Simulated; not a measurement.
# Ge2BaAl2, PBE: a self-consistent calculation at fixed positions

Program: an electronic-structure code (development build), plane waves with its own PAW datasets. The cell matches entry 1532740 of the Crystallography Open Database, at 1.050 times its volume per atom.

## Input

Lengths are in Å, energies in eV and positions fractional. Keys for the starting density, mixing and convergence are left out.

```yaml
crystal:
  lattice:
    - [0.0, 4.253447, 0.0]
    - [4.253447, 0.0, 0.0]
    - [2.126723, 2.126723, -6.836564]
  atoms:
    - { symbol: Ge, position: [0.36237, 0.36237, 0.27526] }
    - { symbol: Ge, position: [0.63763, 0.63763, 0.72474] }
    - { symbol: Ba, position: [0.0, 0.0, 0.0] }
    - { symbol: Al, position: [0.75, 0.25, 0.5] }
    - { symbol: Al, position: [0.25, 0.75, 0.5] }
kpoints:
  mp_grid: { grid: [5, 5, 3], shift: [0.0, 0.0, 0.5] }
magnetization:
  spin_polarized: false
scf:
  occupations: { method: fermi_dirac }
  lower_state_search: "off"
hamiltonian:
  pseudopotentials: { kind: paw }
  xc: pbe
basis:
  ecutwfc: 420
```

## Result

- Free energy: -15616.5434 eV per cell, -3123.3087 eV per atom (its zero depends on the PAW datasets)
- Energy extrapolated to zero smearing: -15616.5194 eV per cell
- Valence electrons: 44
- k-points at the start of the run: 24
- Spin: not polarised

Electrons near each atom are the smooth valence density's integral over a sphere (radii in Å: Ge 1.40, Ba 1.40, Al 1.40). The spheres may overlap, only waves up to 11 Å⁻¹ are summed, and the values aren't ionic charges.

| Atom | Electrons |
|---|---|
| Ge 1 | 13.02 |
| Ge 2 | 13.02 |
| Ba 3 | 7.34 |
| Al 4 | 2.09 |
| Al 5 | 2.09 |

Long-wave Fourier components of the smooth valence density, as its integral over the cell times exp(-iG·r), in electrons:

| h k l | d, Å | Re | Im |
|---|---|---|---|
| 0 0 1 | 6.837 | -0.69 | 0.00 |
| 0 1 0 | 4.061 | -9.42 | 0.00 |
| 1 0 0 | 4.061 | -9.42 | 0.00 |
| 0 1 1 | 4.061 | -9.42 | 0.00 |
| 1 0 1 | 4.061 | -9.42 | 0.00 |
| 0 0 2 | 3.418 | -14.1 | 0.00 |
| 0 1 2 | 3.110 | 20.5 | 0.00 |
| 0 1 -1 | 3.110 | 20.5 | 0.00 |
| 1 0 2 | 3.110 | 20.5 | 0.00 |
| 1 0 -1 | 3.110 | 20.5 | 0.00 |
| 1 1 1 | 3.008 | 21.9 | 0.00 |
| 1 -1 0 | 3.008 | 21.9 | 0.00 |
| 1 1 0 | 2.753 | 0.57 | 0.00 |
| 1 1 2 | 2.753 | 0.57 | 0.00 |

This state isn't known to be the ground state.
